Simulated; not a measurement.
# S2LaSr, a composed functional: a self-consistent calculation at fixed positions

Program: an electronic-structure code (development build), plane waves with its own PAW datasets. The cell is a known structure type with other elements put in, then strained and with its atoms displaced. It was generated, and needn't be a real material.

## Input

Lengths are in Å, energies in eV and positions fractional. Keys for the starting density, mixing and convergence are left out.

```yaml
crystal:
  lattice:
    - [4.259732, -0.00606, -0.078118]
    - [-2.135114, 3.752874, 0.055783]
    - [-2.265496, 1.286074, 7.186488]
  atoms:
    - { symbol: S, position: [0.219192, 0.79172, 0.712077] }
    - { symbol: S, position: [0.757421, 0.217199, 0.302002] }
    - { symbol: La, position: [0.542809, 0.557073, 0.506932] }
    - { symbol: Sr, position: [0.108372, 0.000449, 0.02853] }
kpoints:
  mp_grid: { grid: [5, 5, 3], shift: [0.5, 0.0, 0.5] }
magnetization:
  spin_polarized: false
scf:
  occupations: { method: fermi_dirac, width: 0.1081 }
  lower_state_search: "off"
hamiltonian:
  pseudopotentials: { kind: paw }
  xc: { exchange: r2scan, correlation: pbesol }
basis:
  ecutwfc: 500
```

## Result

- Free energy: -11662.6511 eV per cell, -2915.6628 eV per atom (its zero depends on the PAW datasets)
- Energy extrapolated to zero smearing: -11662.6141 eV per cell
- Valence electrons: 33
- k-points at the start of the run: 38
- Spin: not polarised

Electrons near each atom are the smooth valence density's integral over a sphere (radii in Å: S 1.32, La 1.40, Sr 1.40). The spheres may overlap, only waves up to 11 Å⁻¹ are summed, and the values aren't ionic charges.

| Atom | Electrons |
|---|---|
| S 1 | 5.44 |
| S 2 | 5.48 |
| La 3 | 8.26 |
| Sr 4 | 8.01 |

Long-wave Fourier components of the smooth valence density, as its integral over the cell times exp(-iG·r), in electrons:

| h k l | d, Å | Re | Im |
|---|---|---|---|
| 0 0 1 | 7.138 | -3.66 | -0.97 |
| 0 1 0 | 3.688 | 2.34 | 1.85 |
| 1 -1 -1 | 3.675 | -0.88 | -3.51 |
| 1 0 0 | 3.628 | 0.10 | -2.09 |
| 0 0 2 | 3.569 | 4.40 | -1.89 |
| 0 1 1 | 3.549 | 3.20 | -2.52 |
| 1 0 -1 | 3.526 | 3.01 | -4.63 |
| 1 -1 0 | 3.463 | 2.85 | -3.59 |
| 1 -1 -2 | 3.101 | 14.3 | 0.30 |
| 0 1 -1 | 3.058 | 13.5 | -0.37 |
| 1 0 1 | 3.004 | 11.8 | -4.54 |
| 1 0 -2 | 2.838 | 2.60 | -0.39 |
| 0 1 2 | 2.834 | 2.30 | -0.10 |
| 1 -1 1 | 2.753 | 2.01 | -3.16 |

This state isn't known to be the ground state.
